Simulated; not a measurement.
# Ge2W, a composed functional: a self-consistent calculation at fixed positions

Program: an electronic-structure code (development build), plane waves with its own PAW datasets. The cell matches entry 1533014 of the Crystallography Open Database, at 0.961 times its volume per atom.

## Input

Lengths are in Å, energies in eV and positions fractional. Keys for the starting density, mixing and convergence are left out.

```yaml
crystal:
  lattice:
    - [-1.63800226, 1.63800226, 4.04172123]
    - [1.63800226, -1.63800226, 4.04172123]
    - [1.63800226, 1.63800226, -4.04172123]
  atoms:
    - { symbol: Ge, position: [0.3333, 0.3333, 0.0] }
    - { symbol: Ge, position: [0.6667, 0.6667, 0.0] }
    - { symbol: W, position: [0.0, 0.0, 0.0], spin: 1.0 }
kpoints:
  mp_grid: { grid: [4, 4, 5], shift: [0, 0, 0] }
magnetization:
  spin_polarized: true
scf:
  occupations: { method: fermi_dirac, width: 0.1145 }
hamiltonian:
  pseudopotentials: { kind: paw }
  xc:
    exchange: hjs_pbesol
    correlation: pbesol
    exx: { coeff: 0.206, omega: 0.165 }
basis:
  ecutwfc: 420
```

## Result

The hybrid ran on the mesh above. Its free energy and density were then corrected to a 6×6×8 mesh, by adding the change that a PBEsol run showed between the two meshes.

- Free energy: -18812.5720 eV per cell, -6270.8573 eV per atom (its zero depends on the PAW datasets)
- Valence electrons: 42
- k-points at the start of the run: 27
- Spin: collinear, with every site's spin moment under 0.01 μB

Electrons near each atom are the smooth valence density's integral over a sphere (radii in Å: Ge 1.40, W 1.40). The spheres may overlap, only waves up to 11 Å⁻¹ are summed, and the values aren't ionic charges.

| Atom | Electrons |
|---|---|
| Ge 1 | 13.43 |
| Ge 2 | 13.43 |
| W 3 | 12.71 |

Long-wave Fourier components of the smooth valence density, as its integral over the cell times exp(-iG·r), in electrons:

| h k l | d, Å | Re | Im |
|---|---|---|---|
| 1 1 -1 | 4.042 | -1.51 | 0.00 |
| 0 1 -1 | 3.036 | -2.27 | 0.00 |
| 0 1 0 | 3.036 | -2.27 | 0.00 |
| 1 0 0 | 3.036 | -2.27 | 0.00 |
| 1 0 -1 | 3.036 | -2.27 | 0.00 |
| 0 0 1 | 2.317 | 21.4 | 0.00 |
| 1 -1 0 | 2.317 | 21.4 | 0.00 |
| 1 2 -2 | 2.081 | 19.2 | 0.00 |
| 1 2 -1 | 2.081 | 19.2 | 0.00 |
| 2 1 -1 | 2.081 | 19.2 | 0.00 |
| 2 1 -2 | 2.081 | 19.2 | 0.00 |
| 2 2 -2 | 2.021 | -3.56 | 0.00 |
| 0 2 -1 | 2.010 | -3.45 | 0.00 |
| 1 1 0 | 2.010 | -3.45 | 0.00 |

This state isn't known to be the ground state.
